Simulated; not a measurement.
# F10Ir2Si2, r2SCAN: a self-consistent calculation at fixed positions

Program: an electronic-structure code (development build), plane waves with its own PAW datasets. The cell is a known structure type with other elements put in, at an estimated volume. It was generated, and needn't be a real material.

## Input

Lengths are in Å, energies in eV and positions fractional. Keys for the starting density, mixing and convergence are left out.

```yaml
crystal:
  lattice:
    - [6.816632, 0.0, 0.0]
    - [0.0, 6.816632, 0.0]
    - [0.0, 0.0, 4.081738]
  atoms:
    - { symbol: F, position: [0.3136, 0.5914, 0.1984] }
    - { symbol: F, position: [0.9086, 0.3136, 0.1984] }
    - { symbol: F, position: [0.1864, 0.9086, 0.1984] }
    - { symbol: F, position: [0.5914, 0.1864, 0.1984] }
    - { symbol: F, position: [0.6864, 0.4086, 0.8016] }
    - { symbol: F, position: [0.0914, 0.6864, 0.8016] }
    - { symbol: F, position: [0.8136, 0.0914, 0.8016] }
    - { symbol: F, position: [0.4086, 0.8136, 0.8016] }
    - { symbol: F, position: [0.25, 0.25, 0.6934] }
    - { symbol: F, position: [0.75, 0.75, 0.3066] }
    - { symbol: Ir, position: [0.25, 0.25, 0.19236] }
    - { symbol: Ir, position: [0.75, 0.75, 0.80764] }
    - { symbol: Si, position: [0.25, 0.75, 0.0] }
    - { symbol: Si, position: [0.75, 0.25, 0.0] }
kpoints:
  mp_grid: { grid: [3, 3, 5], shift: [0.5, 0.5, 0.0] }
magnetization:
  spin_polarized: false
scf:
  occupations: { method: methfessel_paxton, width: 0.0101 }
  lower_state_search: "off"
hamiltonian:
  pseudopotentials: { kind: paw }
  xc: r2scan
basis:
  ecutwfc: 500
```

## Result

- Free energy: -33263.7014 eV per cell, -2375.9787 eV per atom (its zero depends on the PAW datasets)
- Energy extrapolated to zero smearing: -33263.7014 eV per cell
- Valence electrons: 112
- k-points at the start of the run: 9
- Spin: not polarised

Electrons near each atom are the smooth valence density's integral over a sphere (radii in Å: F 0.96, Ir 1.40, Si 1.40). The spheres may overlap, only waves up to 11 Å⁻¹ are summed, and the values aren't ionic charges.

| Atom | Electrons |
|---|---|
| F 1 | 6.97 |
| F 2 | 6.97 |
| F 3 | 6.97 |
| F 4 | 6.97 |
| F 5 | 6.97 |
| F 6 | 6.97 |
| F 7 | 6.97 |
| F 8 | 6.97 |
| F 9 | 6.77 |
| F 10 | 6.77 |
| Ir 11 | 15.83 |
| Ir 12 | 15.83 |
| Si 13 | 13.12 |
| Si 14 | 13.12 |

Long-wave Fourier components of the smooth valence density, as its integral over the cell times exp(-iG·r), in electrons:

| h k l | d, Å | Re | Im |
|---|---|---|---|
| 1 1 0 | 4.820 | -10.4 | 0.00 |
| 1 -1 0 | 4.820 | 10.4 | 0.00 |
| 0 0 1 | 4.082 | 23.6 | 0.00 |
| 0 1 1 | 3.502 | -18.7 | 0.00 |
| 0 1 -1 | 3.502 | 18.7 | 0.00 |
| 1 0 1 | 3.502 | -18.7 | 0.00 |
| 1 0 -1 | 3.502 | 18.7 | 0.00 |
| 0 2 0 | 3.408 | -43.1 | 0.00 |
| 2 0 0 | 3.408 | -43.1 | 0.00 |
| 1 1 1 | 3.115 | 5.64 | 0.00 |
| 1 1 -1 | 3.115 | 5.64 | 0.00 |
| 1 -1 1 | 3.115 | -5.64 | 0.00 |
| 1 -1 -1 | 3.115 | -5.64 | 0.00 |
| 0 2 1 | 2.616 | -5.83 | 0.00 |

This state isn't known to be the ground state.
